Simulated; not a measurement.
# Hg6Sc2, a composed functional: a self-consistent calculation at fixed positions

Program: an electronic-structure code (development build), plane waves with its own PAW datasets. The cell is a crystal's, with a point defect. It was generated, and needn't be a real material.

## Input

Lengths are in Å, energies in eV and positions fractional. Keys for the starting density, mixing and convergence are left out.

```yaml
crystal:
  lattice:
    - [6.486209, 0.072464, 0.136542]
    - [-3.180349, 5.73751, -0.069079]
    - [0.10209, -0.000698, 4.737016]
  atoms:
    - { symbol: Hg, position: [0.844589, 0.678409, 0.270931] }
    - { symbol: Hg, position: [0.160549, 0.811333, 0.812131] }
    - { symbol: Hg, position: [0.321061, 0.164739, 0.2298] }
    - { symbol: Sc, position: [0.197517, 0.339256, 0.754588] }
    - { symbol: Hg, position: [0.854468, 0.213195, 0.256609] }
    - { symbol: Hg, position: [0.673316, 0.850785, 0.710665] }
    - { symbol: Sc, position: [0.326649, 0.664421, 0.291055] }
    - { symbol: Hg, position: [0.678907, 0.343633, 0.752308] }
kpoints:
  mp_grid: { grid: [3, 3, 4], shift: [0.0, 0.0, 0.0] }
magnetization:
  spin_polarized: false
scf:
  occupations: { method: tetrahedron }
  lower_state_search: "off"
hamiltonian:
  pseudopotentials: { kind: paw }
  xc: { exchange: slater, correlation: pbe }
basis:
  ecutwfc: 420
```

## Result

- Free energy: -84703.8722 eV per cell, -10587.9840 eV per atom (its zero depends on the PAW datasets)
- Valence electrons: 142
- k-points at the start of the run: 19
- Spin: not polarised

Electrons near each atom are the smooth valence density's integral over a sphere (radii in Å: Hg 1.40, Sc 1.40). The spheres may overlap, only waves up to 11 Å⁻¹ are summed, and the values aren't ionic charges.

| Atom | Electrons |
|---|---|
| Hg 1 | 18.59 |
| Hg 2 | 18.63 |
| Hg 3 | 18.60 |
| Sc 4 | 9.45 |
| Hg 5 | 18.58 |
| Hg 6 | 18.57 |
| Sc 7 | 9.45 |
| Hg 8 | 18.56 |

Long-wave Fourier components of the smooth valence density, as its integral over the cell times exp(-iG·r), in electrons:

| h k l | d, Å | Re | Im |
|---|---|---|---|
| 0 1 0 | 5.773 | 2.93 | -0.45 |
| 1 0 0 | 5.705 | 5.24 | 12.1 |
| 1 -1 0 | 5.599 | -2.97 | -14.5 |
| 0 0 1 | 4.734 | -0.22 | -1.15 |
| 1 0 1 | 3.711 | 0.10 | -20.6 |
| 1 -1 1 | 3.683 | -5.40 | -16.4 |
| 0 1 -1 | 3.662 | 15.2 | -3.05 |
| 0 1 1 | 3.659 | -10.5 | -1.78 |
| 1 0 -1 | 3.579 | 6.21 | 0.91 |
| 1 -1 -1 | 3.550 | -1.23 | -2.66 |
| 1 1 0 | 3.341 | -1.06 | -0.38 |
| 1 -2 0 | 3.277 | 1.58 | 0.98 |
| 2 -1 0 | 3.240 | -13.6 | -5.58 |
| 0 2 0 | 2.886 | -46.4 | 5.76 |

This state isn't known to be the ground state.
